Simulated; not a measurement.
# Co6MgP4, a composed functional: a self-consistent calculation at fixed positions

Program: an electronic-structure code (development build), plane waves with its own PAW datasets. The cell is disordered. It was generated, and needn't be a real material.

## Input

Lengths are in Å, energies in eV and positions fractional. Keys for the starting density, mixing and convergence are left out.

```yaml
crystal:
  lattice:
    - [4.497989, 0.582915, 0.02246]
    - [0.642209, 5.577686, 0.190744]
    - [-0.672593, -0.891611, 5.535068]
  atoms:
    - { symbol: Co, position: [0.654505, 0.290139, 0.791579] }
    - { symbol: Co, position: [0.158906, 0.34623, 0.944403] }
    - { symbol: Co, position: [0.818612, 0.76395, 0.771467] }
    - { symbol: Co, position: [0.957884, 0.65388, 0.257228] }
    - { symbol: Co, position: [0.23389, 0.08216, 0.261139] }
    - { symbol: Co, position: [0.283225, 0.969237, 0.68237] }
    - { symbol: Mg, position: [0.436934, 0.68892, 0.018793] }
    - { symbol: P, position: [0.907091, 0.357633, 0.493143] }
    - { symbol: P, position: [0.260623, 0.56274, 0.60764] }
    - { symbol: P, position: [0.674599, 0.0516, 0.088495] }
    - { symbol: P, position: [0.714825, 0.00844, 0.464571] }
kpoints:
  mp_grid: { grid: [4, 4, 3], shift: [0.5, 0.0, 0.0] }
magnetization:
  spin_polarized: false
scf:
  occupations: { method: fermi_dirac }
  lower_state_search: "off"
hamiltonian:
  pseudopotentials: { kind: paw }
  xc:
    exchange: { pbe: { weight: 1.0, kappa: 1.126, mu: 0.2138 } }
    correlation: pbe
basis:
  ecutwfc: 420
```

## Result

- Free energy: -35708.7384 eV per cell, -3246.2489 eV per atom (its zero depends on the PAW datasets)
- Energy extrapolated to zero smearing: -35708.5032 eV per cell
- Valence electrons: 132
- k-points at the start of the run: 24
- Spin: not polarised

Electrons near each atom are the smooth valence density's integral over a sphere (radii in Å: Co 1.39, Mg 1.40, P 1.39). The spheres may overlap, only waves up to 11 Å⁻¹ are summed, and the values aren't ionic charges.

| Atom | Electrons |
|---|---|
| Co 1 | 17.27 |
| Co 2 | 16.86 |
| Co 3 | 17.02 |
| Co 4 | 16.95 |
| Co 5 | 17.03 |
| Co 6 | 16.87 |
| Mg 7 | 9.58 |
| P 8 | 5.11 |
| P 9 | 5.12 |
| P 10 | 5.09 |
| P 11 | 5.27 |

Long-wave Fourier components of the smooth valence density, as its integral over the cell times exp(-iG·r), in electrons:

| h k l | d, Å | Re | Im |
|---|---|---|---|
| 0 0 1 | 5.563 | 14.2 | 17.1 |
| 0 1 0 | 5.420 | 6.61 | 1.17 |
| 1 0 0 | 4.378 | 10.9 | -10.9 |
| 0 1 -1 | 4.112 | -19.4 | -5.99 |
| 1 1 0 | 3.861 | -24.0 | -6.27 |
| 0 1 1 | 3.686 | -9.14 | -5.07 |
| 1 0 -1 | 3.630 | 11.1 | 12.4 |
| 1 1 -1 | 3.459 | -2.30 | -8.30 |
| 1 0 1 | 3.278 | -16.8 | -17.2 |
| 1 -1 0 | 3.081 | 2.39 | -23.8 |
| 1 1 1 | 2.946 | -7.47 | 14.1 |
| 0 0 2 | 2.781 | -34.5 | 7.29 |
| 0 2 0 | 2.710 | -15.3 | -3.11 |
| 1 -1 -1 | 2.708 | 7.79 | 19.7 |

This state isn't known to be the ground state.
